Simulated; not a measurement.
# Os3Pd, a composed functional: a self-consistent calculation at fixed positions

Program: an electronic-structure code (development build), plane waves with its own PAW datasets. The cell is a known structure type with other elements put in, at an estimated volume. It was generated, and needn't be a real material.

## Input

Lengths are in Å, energies in eV and positions fractional. Keys for the starting density, mixing and convergence are left out.

```yaml
crystal:
  lattice:
    - [4.02326864, 0.0, 0.0]
    - [0.0, 4.02326864, 0.0]
    - [0.0, 0.0, 4.02326864]
  atoms:
    - { symbol: Os, position: [0.0, 0.5, 0.5] }
    - { symbol: Os, position: [0.5, 0.0, 0.5] }
    - { symbol: Os, position: [0.5, 0.5, 0.0] }
    - { symbol: Pd, position: [0.0, 0.0, 0.0] }
kpoints:
  mp_grid: { grid: [5, 5, 5], shift: [0.5, 0.5, 0.5] }
magnetization:
  spin_polarized: false
scf:
  occupations: { method: fermi_dirac }
  lower_state_search: "off"
hamiltonian:
  pseudopotentials: { kind: paw }
  xc:
    exchange: { pbe: { weight: 1.0, kappa: 0.825, mu: 0.2302 } }
    correlation: lda
basis:
  ecutwfc: 420
```

## Result

- Free energy: -41499.8417 eV per cell, -10374.9604 eV per atom (its zero depends on the PAW datasets)
- Energy extrapolated to zero smearing: -41499.7595 eV per cell
- Valence electrons: 66
- k-points at the start of the run: 10
- Spin: not polarised

Electrons near each atom are the smooth valence density's integral over a sphere (radii in Å: Os 1.40, Pd 1.40). The spheres may overlap, only waves up to 11 Å⁻¹ are summed, and the values aren't ionic charges.

| Atom | Electrons |
|---|---|
| Os 1 | 14.71 |
| Os 2 | 14.71 |
| Os 3 | 14.71 |
| Pd 4 | 17.43 |

Long-wave Fourier components of the smooth valence density, as its integral over the cell times exp(-iG·r), in electrons:

| h k l | d, Å | Re | Im |
|---|---|---|---|
| 0 0 1 | 4.023 | 2.45 | 0.00 |
| 0 1 0 | 4.023 | 2.45 | 0.00 |
| 1 0 0 | 4.023 | 2.45 | 0.00 |
| 0 1 1 | 2.845 | 2.58 | 0.00 |
| 0 1 -1 | 2.845 | 2.58 | 0.00 |
| 1 0 1 | 2.845 | 2.58 | 0.00 |
| 1 0 -1 | 2.845 | 2.58 | 0.00 |
| 1 1 0 | 2.845 | 2.58 | 0.00 |
| 1 -1 0 | 2.845 | 2.58 | 0.00 |
| 1 1 1 | 2.323 | 28.7 | 0.00 |
| 1 1 -1 | 2.323 | 28.7 | 0.00 |
| 1 -1 1 | 2.323 | 28.7 | 0.00 |
| 1 -1 -1 | 2.323 | 28.7 | 0.00 |
| 0 0 2 | 2.012 | 22.9 | 0.00 |

This state isn't known to be the ground state.
